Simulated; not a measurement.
# Y3Ag3Mg3, PBE: a self-consistent calculation at fixed positions

Program: an electronic-structure code (development build), plane waves with its own PAW datasets. The cell is strained, with displaced atoms. It was generated, and needn't be a real material.

## Input

Lengths are in Å, energies in eV and positions fractional. Keys for the starting density, mixing and convergence are left out.

```yaml
crystal:
  lattice:
    - [3.948218, 6.725146, 0.108714]
    - [-4.103703, 6.814916, -0.025021]
    - [0.072236, 0.0261, 4.145505]
  atoms:
    - { symbol: "Y", position: [0.597306, 0.406893, 0.495622] }
    - { symbol: "Y", position: [0.407133, 0.003081, 0.500846] }
    - { symbol: "Y", position: [0.98942, 0.600329, 0.504688] }
    - { symbol: Ag, position: [0.34504, 0.334439, 0.991801] }
    - { symbol: Ag, position: [0.662763, 0.668813, 0.999449] }
    - { symbol: Ag, position: [0.004456, 0.999241, 0.495041] }
    - { symbol: Mg, position: [0.262942, 0.740882, 0.997803] }
    - { symbol: Mg, position: [0.754355, 0.997137, 0.008597] }
    - { symbol: Mg, position: [0.005818, 0.254462, 0.001994] }
kpoints:
  mp_grid: { grid: [3, 3, 4], shift: [0.5, 0.0, 0.0] }
magnetization:
  spin_polarized: false
scf:
  occupations: { method: fermi_dirac, width: 0.0114 }
  lower_state_search: "off"
hamiltonian:
  pseudopotentials: { kind: paw }
  xc: pbe
basis:
  ecutwfc: 420
```

## Result

- Free energy: -40091.5739 eV per cell, -4454.6193 eV per atom (its zero depends on the PAW datasets)
- Energy extrapolated to zero smearing: -40091.5709 eV per cell
- Valence electrons: 120
- k-points at the start of the run: 19
- Spin: not polarised

Electrons near each atom are the smooth valence density's integral over a sphere (radii in Å: Y 1.40, Ag 1.40, Mg 1.40). The spheres may overlap, only waves up to 11 Å⁻¹ are summed, and the values aren't ionic charges.

| Atom | Electrons |
|---|---|
| Y 1 | 8.73 |
| Y 2 | 8.72 |
| Y 3 | 8.72 |
| Ag 4 | 18.09 |
| Ag 5 | 18.11 |
| Ag 6 | 18.10 |
| Mg 7 | 8.91 |
| Mg 8 | 8.92 |
| Mg 9 | 8.90 |

Long-wave Fourier components of the smooth valence density, as its integral over the cell times exp(-iG·r), in electrons:

| h k l | d, Å | Re | Im |
|---|---|---|---|
| 0 1 0 | 6.988 | 2.55 | 0.58 |
| 1 0 0 | 6.848 | 1.15 | 0.49 |
| 1 1 0 | 6.768 | 3.70 | -0.29 |
| 0 0 1 | 4.144 | 18.2 | -0.01 |
| 1 -1 0 | 4.023 | 29.0 | 1.48 |
| 1 2 0 | 3.975 | 27.3 | 1.62 |
| 2 1 0 | 3.898 | 26.0 | -4.69 |
| 1 0 1 | 3.603 | -17.0 | -0.74 |
| 0 1 -1 | 3.600 | -17.5 | 1.34 |
| 1 1 1 | 3.555 | -15.9 | -0.26 |
| 0 1 1 | 3.529 | -16.9 | -1.12 |
| 1 1 -1 | 3.514 | -15.1 | 1.76 |
| 0 2 0 | 3.494 | 2.58 | -0.16 |
| 1 0 -1 | 3.490 | -19.1 | 0.67 |

This state isn't known to be the ground state.
